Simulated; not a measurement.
# SeLa, PBE with spin-orbit coupling: a self-consistent calculation at fixed positions

Program: an electronic-structure code (development build), plane waves with its own PAW datasets. The cell is a known structure type with other elements put in, then strained and with its atoms displaced. It was generated, and needn't be a real material.

## Input

Lengths are in Å, energies in eV and positions fractional. Keys for the starting density, mixing and convergence are left out.

```yaml
crystal:
  lattice:
    - [-0.049519, 3.008685, 3.098714]
    - [2.88852, 0.060592, 2.988603]
    - [2.897738, 2.907793, 0.051374]
  atoms:
    - { symbol: Se, position: [0.582006, 0.495821, 0.403573] }
    - { symbol: La, position: [0.129647, 0.037962, 0.894153] }
kpoints:
  mp_grid: { grid: [5, 5, 5], shift: [0.0, 0.0, 0.0] }
magnetization:
  noncollinear: true
  spin_orbit: true
scf:
  occupations: { method: fermi_dirac, width: 0.0158 }
hamiltonian:
  pseudopotentials: { kind: paw_fr }
  xc: pbe
basis:
  ecutwfc: 420
```

## Result

- Free energy: -11728.1357 eV per cell, -5864.0679 eV per atom (its zero depends on the PAW datasets)
- Energy extrapolated to zero smearing: -11728.1347 eV per cell
- Valence electrons: 27
- k-points at the start of the run: 63
- Spin: spinor wavefunctions, with every site's spin moment under 0.01 μB

Electrons near each atom are the smooth valence density's integral over a sphere (radii in Å: Se 1.40, La 1.40). The spheres may overlap, only waves up to 11 Å⁻¹ are summed, and the values aren't ionic charges.

| Atom | Electrons |
|---|---|
| Se 1 | 15.30 |
| La 2 | 8.35 |

Long-wave Fourier components of the smooth valence density, as its integral over the cell times exp(-iG·r), in electrons:

| h k l | d, Å | Re | Im |
|---|---|---|---|
| 1 0 0 | 3.509 | -6.95 | 2.18 |
| 1 1 1 | 3.432 | -7.18 | -3.28 |
| 0 0 1 | 3.355 | -5.85 | -3.70 |
| 0 1 0 | 3.342 | -7.04 | -1.45 |
| 1 1 0 | 3.014 | 11.7 | -8.67 |
| 1 0 1 | 2.925 | 14.5 | 0.40 |
| 0 1 1 | 2.917 | 12.1 | 7.91 |
| 2 1 1 | 2.158 | 8.40 | -4.97 |
| 1 0 -1 | 2.117 | 3.73 | -9.13 |
| 1 -1 0 | 2.079 | 8.30 | -5.05 |
| 1 2 1 | 2.076 | 9.31 | 0.21 |
| 1 1 2 | 2.052 | 7.48 | 5.72 |
| 0 1 -1 | 2.044 | 7.60 | -5.55 |
| 2 1 0 | 1.847 | -4.11 | 5.02 |

This state isn't known to be the ground state.
